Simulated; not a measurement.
# Pd2Te4, HSE06: a self-consistent calculation at fixed positions

Program: an electronic-structure code (development build), plane waves with its own PAW datasets. The cell is a known structure type with other elements put in, at an estimated volume. It was generated, and needn't be a real material.

## Input

Lengths are in Å, energies in eV and positions fractional. Keys for the starting density, mixing and convergence are left out.

```yaml
crystal:
  lattice:
    - [6.417462, 0.0, 0.0]
    - [0.0, 6.417462, 0.0]
    - [0.0, 0.0, 4.346012]
  atoms:
    - { symbol: Pd, position: [0.0, 0.0, 0.0] }
    - { symbol: Pd, position: [0.5, 0.5, 0.5] }
    - { symbol: Te, position: [0.306, 0.306, 0.0] }
    - { symbol: Te, position: [0.194, 0.806, 0.5] }
    - { symbol: Te, position: [0.694, 0.694, 0.0] }
    - { symbol: Te, position: [0.806, 0.194, 0.5] }
kpoints:
  mp_grid: { grid: [2, 2, 3], shift: [0, 0, 0] }
magnetization:
  spin_polarized: false
scf:
  occupations: { method: gaussian, width: 0.0238 }
hamiltonian:
  pseudopotentials: { kind: paw }
  xc: hse06
basis:
  ecutwfc: 420
```

## Result

The hybrid ran on the mesh above. Its free energy and density were then corrected to a 3×3×4 mesh, by adding the change that a PBE run showed between the two meshes.

- Free energy: -41887.9726 eV per cell, -6981.3288 eV per atom (its zero depends on the PAW datasets)
- Valence electrons: 100
- k-points at the start of the run: 6
- Spin: not polarised

Electrons near each atom are the smooth valence density's integral over a sphere (radii in Å: Pd 1.40, Te 1.40). The spheres may overlap, only waves up to 11 Å⁻¹ are summed, and the values aren't ionic charges.

| Atom | Electrons |
|---|---|
| Pd 1 | 17.27 |
| Pd 2 | 17.27 |
| Te 3 | 13.93 |
| Te 4 | 13.93 |
| Te 5 | 13.93 |
| Te 6 | 13.93 |

Long-wave Fourier components of the smooth valence density, as the integral over the cell of the density times exp(-iG·r), in electrons:

| h k l | d, Å | Re | Im |
|---|---|---|---|
| 1 1 0 | 4.538 | 35.0 | 0.00 |
| 1 -1 0 | 4.538 | 35.0 | 0.00 |
| 0 1 1 | 3.599 | 11.6 | 0.00 |
| 0 1 -1 | 3.599 | 11.6 | 0.00 |
| 1 0 1 | 3.599 | 11.6 | 0.00 |
| 1 0 -1 | 3.599 | 11.6 | 0.00 |
| 0 2 0 | 3.209 | -5.44 | 0.00 |
| 2 0 0 | 3.209 | -5.44 | 0.00 |
| 1 1 1 | 3.139 | -34.1 | 0.00 |
| 1 1 -1 | 3.139 | -34.1 | 0.00 |
| 1 -1 1 | 3.139 | 34.1 | 0.00 |
| 1 -1 -1 | 3.139 | 34.1 | 0.00 |
| 1 2 0 | 2.870 | 21.8 | 0.00 |
| 1 -2 0 | 2.870 | -21.8 | 0.00 |

This state isn't known to be the ground state.
